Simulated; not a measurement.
# Na2Sc2O4, a composed functional: a self-consistent calculation at fixed positions

Program: an electronic-structure code (development build), plane waves with its own PAW datasets. The cell is disordered. It was generated, and needn't be a real material.

## Input

Lengths are in Å, energies in eV and positions fractional. Keys for the starting density, mixing and convergence are left out.

```yaml
crystal:
  lattice:
    - [4.415042, 0.251272, -0.683794]
    - [0.176288, 4.964381, -0.88965]
    - [0.543393, 0.250102, 4.396072]
  atoms:
    - { symbol: Na, position: [0.198166, 0.754693, 0.363619] }
    - { symbol: Na, position: [0.707613, 0.574912, 0.038478] }
    - { symbol: Sc, position: [0.730091, 0.165061, 0.409465] }
    - { symbol: Sc, position: [0.362429, 0.048027, 0.903932] }
    - { symbol: O, position: [0.973244, 0.491362, 0.611213] }
    - { symbol: O, position: [0.055076, 0.743343, 0.825822] }
    - { symbol: O, position: [0.651725, 0.776701, 0.548923] }
    - { symbol: O, position: [0.314797, 0.372416, 0.611208] }
kpoints:
  mp_grid: { grid: [4, 4, 4], shift: [0.5, 0.0, 0.5] }
magnetization:
  spin_polarized: false
scf:
  occupations: { method: fermi_dirac }
  lower_state_search: "off"
hamiltonian:
  pseudopotentials: { kind: paw }
  xc: { exchange: pbe, correlation: none }
basis:
  ecutwfc: 420
```

## Result

- Free energy: -9406.9672 eV per cell, -1175.8709 eV per atom (its zero depends on the PAW datasets)
- Energy extrapolated to zero smearing: -9406.8823 eV per cell
- Valence electrons: 64
- k-points at the start of the run: 32
- Spin: not polarised

Electrons near each atom are the smooth valence density's integral over a sphere (radii in Å: Na 1.40, Sc 1.40, O 0.95). The spheres may overlap, only waves up to 11 Å⁻¹ are summed, and the values aren't ionic charges.

| Atom | Electrons |
|---|---|
| Na 1 | 8.81 |
| Na 2 | 8.63 |
| Sc 3 | 9.81 |
| Sc 4 | 9.76 |
| O 5 | 5.66 |
| O 6 | 5.64 |
| O 7 | 5.63 |
| O 8 | 5.64 |

Long-wave Fourier components of the smooth valence density, as the integral over the cell of the density times exp(-iG·r), in electrons:

| h k l | d, Å | Re | Im |
|---|---|---|---|
| 0 1 0 | 4.980 | -2.35 | 7.95 |
| 1 0 0 | 4.444 | -1.15 | 0.73 |
| 0 0 1 | 4.407 | -8.31 | 5.65 |
| 1 1 0 | 3.522 | -4.33 | 1.73 |
| 0 1 -1 | 3.502 | 1.06 | 4.12 |
| 1 0 -1 | 3.151 | -8.75 | -2.12 |
| 1 -1 0 | 3.142 | -9.17 | -10.8 |
| 0 1 1 | 3.130 | 2.11 | 0.30 |
| 1 0 1 | 3.107 | 2.25 | 0.76 |
| 1 1 -1 | 2.882 | -3.67 | 1.75 |
| 1 1 1 | 2.637 | -5.62 | -23.8 |
| 1 -1 1 | 2.635 | 10.3 | -10.1 |
| 0 2 0 | 2.490 | -4.74 | -7.17 |
| 1 -1 -1 | 2.488 | 3.93 | -18.3 |

This state isn't known to be the ground state.
